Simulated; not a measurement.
# Ag2O2S2La2, a composed functional: a self-consistent calculation at fixed positions

Program: an electronic-structure code (development build), plane waves with its own PAW datasets. The cell matches entry 2105344 of the Crystallography Open Database, at 0.974 times its volume per atom.

## Input

Lengths are in Å, energies in eV and positions fractional. Keys for the starting density, mixing and convergence are left out.

```yaml
crystal:
  lattice:
    - [4.014863, 0.0, 0.0]
    - [0.0, 4.014863, 0.0]
    - [0.0, 0.0, 8.96058]
  atoms:
    - { symbol: Ag, position: [0.75, 0.25, 0.5] }
    - { symbol: Ag, position: [0.25, 0.75, 0.5] }
    - { symbol: O, position: [0.75, 0.25, 0.0] }
    - { symbol: O, position: [0.25, 0.75, 0.0] }
    - { symbol: S, position: [0.25, 0.25, 0.6929] }
    - { symbol: S, position: [0.75, 0.75, 0.3071] }
    - { symbol: La, position: [0.25, 0.25, 0.1356] }
    - { symbol: La, position: [0.75, 0.75, 0.8644] }
kpoints:
  mp_grid: { grid: [5, 5, 2], shift: [0.0, 0.0, 0.0] }
magnetization:
  spin_polarized: false
scf:
  occupations: { method: fermi_dirac, width: 0.0186 }
  lower_state_search: "off"
hamiltonian:
  pseudopotentials: { kind: paw }
  xc: { exchange: { rpbe: 0.48, pbe: 0.52 }, correlation: pbe }
basis:
  ecutwfc: 420
```

## Result

- Free energy: -30652.9764 eV per cell, -3831.6220 eV per atom (its zero depends on the PAW datasets)
- Energy extrapolated to zero smearing: -30652.9764 eV per cell
- Valence electrons: 84
- k-points at the start of the run: 12
- Spin: not polarised

Electrons near each atom are the smooth valence density's integral over a sphere (radii in Å: Ag 1.40, O 0.95, S 1.32, La 1.40). The spheres may overlap, only waves up to 11 Å⁻¹ are summed, and the values aren't ionic charges.

| Atom | Electrons |
|---|---|
| Ag 1 | 18.11 |
| Ag 2 | 18.11 |
| O 3 | 5.74 |
| O 4 | 5.74 |
| S 5 | 5.35 |
| S 6 | 5.35 |
| La 7 | 8.32 |
| La 8 | 8.32 |

Long-wave Fourier components of the smooth valence density, as its integral over the cell times exp(-iG·r), in electrons:

| h k l | d, Å | Re | Im |
|---|---|---|---|
| 0 0 1 | 8.961 | -15.5 | 0.00 |
| 0 0 2 | 4.480 | 33.9 | 0.00 |
| 0 1 1 | 3.664 | -1.50 | 0.00 |
| 0 1 -1 | 3.664 | 1.50 | 0.00 |
| 1 0 1 | 3.664 | -1.50 | 0.00 |
| 1 0 -1 | 3.664 | 1.50 | 0.00 |
| 0 1 2 | 2.990 | -11.5 | 0.00 |
| 0 1 -2 | 2.990 | 11.5 | 0.00 |
| 1 0 2 | 2.990 | -11.5 | 0.00 |
| 1 0 -2 | 2.990 | 11.5 | 0.00 |
| 0 0 3 | 2.987 | -18.2 | 0.00 |
| 1 1 0 | 2.839 | 21.0 | 0.00 |
| 1 -1 0 | 2.839 | -21.0 | 0.00 |
| 1 1 1 | 2.706 | -17.8 | 0.00 |

This state isn't known to be the ground state.
